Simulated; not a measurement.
# BaO3Ti, r2SCAN: a self-consistent calculation at fixed positions

Program: an electronic-structure code (development build), plane waves with its own PAW datasets. The cell matches entry 4124842 of the Crystallography Open Database, at 0.962 times its volume per atom.

## Input

Lengths are in Å, energies in eV and positions fractional. Keys for the starting density, mixing and convergence are left out.

```yaml
crystal:
  lattice:
    - [3.98192919, 0.0, 0.0]
    - [0.0, 3.98192919, 0.0]
    - [0.0, 0.0, 3.98192919]
  atoms:
    - { symbol: Ba, position: [0.0, 0.0, 0.0] }
    - { symbol: O, position: [0.5, 0.5, 0.0] }
    - { symbol: O, position: [0.0, 0.5, 0.5] }
    - { symbol: O, position: [0.5, 0.0, 0.5] }
    - { symbol: Ti, position: [0.5, 0.5, 0.5] }
kpoints:
  mp_grid: { grid: [5, 5, 5], shift: [0.0, 0.0, 0.0] }
magnetization:
  spin_polarized: false
scf:
  occupations: { method: fermi_dirac }
  lower_state_search: "off"
hamiltonian:
  pseudopotentials: { kind: paw }
  xc: r2scan
basis:
  ecutwfc: 500
```

## Result

- Free energy: -10183.7879 eV per cell, -2036.7576 eV per atom (its zero depends on the PAW datasets)
- Energy extrapolated to zero smearing: -10183.7879 eV per cell
- Valence electrons: 40
- k-points at the start of the run: 10
- Spin: not polarised

Electrons near each atom are the smooth valence density's integral over a sphere (radii in Å: Ba 1.40, O 0.95, Ti 1.40). The spheres may overlap, only waves up to 11 Å⁻¹ are summed, and the values aren't ionic charges.

| Atom | Electrons |
|---|---|
| Ba 1 | 7.45 |
| O 2 | 5.75 |
| O 3 | 5.75 |
| O 4 | 5.75 |
| Ti 5 | 11.71 |

Long-wave Fourier components of the smooth valence density, as its integral over the cell times exp(-iG·r), in electrons:

| h k l | d, Å | Re | Im |
|---|---|---|---|
| 0 0 1 | 3.982 | -8.51 | 0.00 |
| 0 1 0 | 3.982 | -8.51 | 0.00 |
| 1 0 0 | 3.982 | -8.51 | 0.00 |
| 0 1 1 | 2.816 | 5.43 | 0.00 |
| 0 1 -1 | 2.816 | 5.43 | 0.00 |
| 1 0 1 | 2.816 | 5.43 | 0.00 |
| 1 0 -1 | 2.816 | 5.43 | 0.00 |
| 1 1 0 | 2.816 | 5.43 | 0.00 |
| 1 -1 0 | 2.816 | 5.43 | 0.00 |
| 1 1 1 | 2.299 | 7.06 | 0.00 |
| 1 1 -1 | 2.299 | 7.06 | 0.00 |
| 1 -1 1 | 2.299 | 7.06 | 0.00 |
| 1 -1 -1 | 2.299 | 7.06 | 0.00 |
| 0 0 2 | 1.991 | 14.7 | 0.00 |

This state isn't known to be the ground state.
